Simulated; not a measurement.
# TlCs2Br6Ir, a composed functional: a self-consistent calculation at fixed positions

Program: an electronic-structure code (development build), plane waves with its own PAW datasets. The cell is a known structure type with other elements put in, at an estimated volume. It was generated, and needn't be a real material.

## Input

Lengths are in Å, energies in eV and positions fractional. Keys for the starting density, mixing and convergence are left out.

```yaml
crystal:
  lattice:
    - [0.0, 5.51949, 5.51949]
    - [5.51949, 0.0, 5.51949]
    - [5.51949, 5.51949, 0.0]
  atoms:
    - { symbol: Tl, position: [0.5, 0.5, 0.5] }
    - { symbol: Cs, position: [0.25, 0.25, 0.25] }
    - { symbol: Cs, position: [0.75, 0.75, 0.75] }
    - { symbol: Br, position: [0.77, 0.23, 0.23] }
    - { symbol: Br, position: [0.23, 0.77, 0.23] }
    - { symbol: Br, position: [0.23, 0.77, 0.77] }
    - { symbol: Br, position: [0.77, 0.23, 0.77] }
    - { symbol: Br, position: [0.23, 0.23, 0.77] }
    - { symbol: Br, position: [0.77, 0.77, 0.23] }
    - { symbol: Ir, position: [0.0, 0.0, 0.0] }
kpoints:
  mp_grid: { grid: [2, 2, 2], shift: [0, 0, 0] }
magnetization:
  spin_polarized: false
scf:
  occupations: { method: gaussian, width: 0.0344 }
hamiltonian:
  pseudopotentials: { kind: paw }
  xc:
    exchange: pbe
    correlation: pbe
    exx: { coeff: 0.281, omega: 0.246 }
basis:
  ecutwfc: 420
```

## Result

The hybrid ran on the mesh above. Its free energy and density were then corrected to a 3×3×3 mesh, by adding the change that a PBE run showed between the two meshes.

- Free energy: -51460.4564 eV per cell, -5146.0456 eV per atom (its zero depends on the PAW datasets)
- Valence electrons: 90
- k-points at the start of the run: 3
- Spin: not polarised

Electrons near each atom are the smooth valence density's integral over a sphere (radii in Å: Tl 1.40, Cs 1.40, Br 1.40, Ir 1.40). The spheres may overlap, only waves up to 11 Å⁻¹ are summed, and the values aren't ionic charges.

| Atom | Electrons |
|---|---|
| Tl 1 | 11.20 |
| Cs 2 | 6.68 |
| Cs 3 | 6.68 |
| Br 4 | 6.14 |
| Br 5 | 6.14 |
| Br 6 | 6.14 |
| Br 7 | 6.14 |
| Br 8 | 6.14 |
| Br 9 | 6.14 |
| Ir 10 | 15.83 |

Long-wave Fourier components of the smooth valence density, as its integral over the cell times exp(-iG·r), in electrons:

| h k l | d, Å | Re | Im |
|---|---|---|---|
| 0 0 1 | 6.373 | 8.28 | 0.00 |
| 0 1 0 | 6.373 | 8.28 | 0.00 |
| 1 0 0 | 6.373 | 8.28 | 0.00 |
| 1 1 1 | 6.373 | 8.28 | 0.00 |
| 0 1 1 | 5.519 | 23.4 | 0.00 |
| 1 0 1 | 5.519 | 23.4 | 0.00 |
| 1 1 0 | 5.519 | 23.4 | 0.00 |
| 0 1 -1 | 3.903 | 21.8 | 0.00 |
| 1 0 -1 | 3.903 | 21.8 | 0.00 |
| 1 1 2 | 3.903 | 21.8 | 0.00 |
| 1 2 1 | 3.903 | 21.8 | 0.00 |
| 1 -1 0 | 3.903 | 21.8 | 0.00 |
| 2 1 1 | 3.903 | 21.8 | 0.00 |
| 0 1 2 | 3.328 | 2.36 | 0.00 |

This state isn't known to be the ground state.
